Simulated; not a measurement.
# Ca2O4H4, r2SCAN: a self-consistent calculation at fixed positions

Program: an electronic-structure code (development build), plane waves with its own PAW datasets. The cell is strained, with displaced atoms. It was generated, and needn't be a real material.

## Input

Lengths are in Å, energies in eV and positions fractional. Keys for the starting density, mixing and convergence are left out.

```yaml
crystal:
  lattice:
    - [3.701984, -0.05203, -5.002404]
    - [-1.874569, 3.251002, 0.015734]
    - [3.687174, -0.010969, 4.991557]
  atoms:
    - { symbol: Ca, position: [0.012749, 0.009445, 0.010982] }
    - { symbol: Ca, position: [0.500632, 0.995277, 0.499823] }
    - { symbol: O, position: [0.046569, 0.658473, 0.273447] }
    - { symbol: O, position: [0.542561, 0.651965, 0.772937] }
    - { symbol: O, position: [0.451822, 0.325481, 0.215531] }
    - { symbol: O, position: [0.964607, 0.340953, 0.719444] }
    - { symbol: H, position: [0.4571, 0.666341, 0.872811] }
    - { symbol: H, position: [0.950035, 0.657557, 0.368849] }
    - { symbol: H, position: [0.035814, 0.319719, 0.618196] }
    - { symbol: H, position: [0.549822, 0.352859, 0.135294] }
kpoints:
  mp_grid: { grid: [4, 6, 4], shift: [0.5, 0.0, 0.5] }
magnetization:
  spin_polarized: false
scf:
  occupations: { method: fermi_dirac }
  lower_state_search: "off"
hamiltonian:
  pseudopotentials: { kind: paw }
  xc: r2scan
basis:
  ecutwfc: 500
```

## Result

- Free energy: -5990.5232 eV per cell, -599.0523 eV per atom (its zero depends on the PAW datasets)
- Energy extrapolated to zero smearing: -5990.5232 eV per cell
- Valence electrons: 48
- k-points at the start of the run: 48
- Spin: not polarised

Electrons near each atom are the smooth valence density's integral over a sphere (radii in Å: Ca 1.40, O 0.95, H 0.66). The spheres may overlap, only waves up to 11 Å⁻¹ are summed, and the values aren't ionic charges.

| Atom | Electrons |
|---|---|
| Ca 1 | 8.44 |
| Ca 2 | 8.43 |
| O 3 | 5.87 |
| O 4 | 5.89 |
| O 5 | 5.93 |
| O 6 | 5.94 |
| H 7 | 1.17 |
| H 8 | 1.08 |
| H 9 | 1.36 |
| H 10 | 1.27 |

Long-wave Fourier components of the smooth valence density, as the integral over the cell of the density times exp(-iG·r), in electrons:

| h k l | d, Å | Re | Im |
|---|---|---|---|
| 0 0 1 | 5.375 | 0.06 | -0.53 |
| 1 0 0 | 5.368 | 0.06 | -1.09 |
| 1 0 -1 | 4.997 | 15.0 | -0.23 |
| 1 -1 0 | 3.523 | 0.05 | -0.01 |
| 0 1 -1 | 3.503 | 0.09 | 0.28 |
| 0 1 0 | 3.235 | 0.56 | -0.57 |
| 1 -1 1 | 3.232 | 0.44 | -0.60 |
| 1 0 1 | 3.185 | 2.48 | -1.06 |
| 1 0 -2 | 2.954 | 0.06 | 0.60 |
| 2 0 -1 | 2.950 | -0.43 | -0.78 |
| 1 -1 -1 | 2.726 | 25.7 | -0.95 |
| 2 -1 0 | 2.722 | -4.96 | 0.12 |
| 0 1 -2 | 2.706 | 25.5 | 0.24 |
| 1 1 -1 | 2.705 | -4.95 | -0.20 |

This state isn't known to be the ground state.
